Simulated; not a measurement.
# Gd2B6Re2, PBE +U: a self-consistent calculation at fixed positions

Program: an electronic-structure code (development build), plane waves with its own PAW datasets. The cell is a known structure type with other elements put in, at an estimated volume. It was generated, and needn't be a real material.

## Input

Lengths are in Å, energies in eV and positions fractional. Keys for the starting density, mixing and convergence are left out.

```yaml
crystal:
  lattice:
    - [5.16569151, 0.0, 0.0]
    - [-2.58284576, 4.4736228, 0.0]
    - [0.0, 0.0, 5.17788606]
  atoms:
    - { symbol: Gd, position: [0.3333, 0.6667, 0.25] }
    - { symbol: Gd, position: [0.6666, 0.3333, 0.75] }
    - { symbol: B, position: [0.774, 0.548, 0.25] }
    - { symbol: B, position: [0.226, 0.774, 0.75] }
    - { symbol: B, position: [0.452, 0.226, 0.25] }
    - { symbol: B, position: [0.226, 0.452, 0.75] }
    - { symbol: B, position: [0.774, 0.226, 0.25] }
    - { symbol: B, position: [0.548, 0.774, 0.75] }
    - { symbol: Re, position: [0.0, 0.0, 0.0] }
    - { symbol: Re, position: [0.0, 0.0, 0.5] }
kpoints:
  mp_grid: { grid: [4, 4, 4], shift: [0.0, 0.0, 0.0] }
magnetization:
  spin_polarized: true
scf:
  occupations: { method: fermi_dirac, width: 0.0967 }
hamiltonian:
  pseudopotentials: { kind: paw }
  xc: pbe
  hubbard:
    projectors: all-electron-ortho-atomic
    sites: [{ species: Gd, l: f, u_eff: 4.41 }]
basis:
  ecutwfc: 420
```

## Result

- Free energy: -41339.1063 eV per cell, -4133.9106 eV per atom (its zero depends on the PAW datasets)
- Energy extrapolated to zero smearing: -41339.0546 eV per cell
- Valence electrons: 84
- k-points at the start of the run: 21
- Spin: collinear
- Total spin moment of the cell: about 13.8 μB

Electrons near each atom are the smooth valence density's integral over a sphere (radii in Å: Gd 1.40, B 1.15, Re 1.40). The spheres may overlap, only waves up to 11 Å⁻¹ are summed, and the values aren't ionic charges. The spin moments are the program's own, from other spheres that don't overlap.

| Atom | Electrons | Spin moment, μB |
|---|---|---|
| Gd 1 | 15.93 | 6.93 |
| Gd 2 | 15.93 | 6.93 |
| B 3 | 3.25 | -0.01 |
| B 4 | 3.25 | -0.01 |
| B 5 | 3.25 | -0.01 |
| B 6 | 3.25 | -0.01 |
| B 7 | 3.25 | -0.01 |
| B 8 | 3.25 | -0.01 |
| Re 9 | 13.78 | -0.06 |
| Re 10 | 13.78 | -0.06 |

Long-wave Fourier components of the smooth valence density, as its integral over the cell times exp(-iG·r), in electrons:

| h k l | d, Å | Re | Im |
|---|---|---|---|
| 0 1 0 | 4.474 | 5.99 | 0.00 |
| 1 0 0 | 4.474 | 5.99 | 0.00 |
| 1 -1 0 | 4.474 | 5.99 | 0.00 |
| 0 1 1 | 3.385 | 14.3 | 0.00 |
| 0 1 -1 | 3.385 | -14.3 | 0.00 |
| 1 0 1 | 3.385 | -14.3 | -0.01 |
| 1 0 -1 | 3.385 | 14.3 | 0.01 |
| 1 -1 1 | 3.385 | 14.3 | 0.01 |
| 1 -1 -1 | 3.385 | -14.3 | -0.01 |
| 0 0 2 | 2.589 | -11.1 | 0.00 |
| 1 1 0 | 2.583 | 31.8 | 0.01 |
| 1 -2 0 | 2.583 | 31.8 | 0.01 |
| 2 -1 0 | 2.583 | 31.8 | 0.01 |
| 0 1 2 | 2.241 | 19.7 | 0.00 |

This state isn't known to be the ground state.
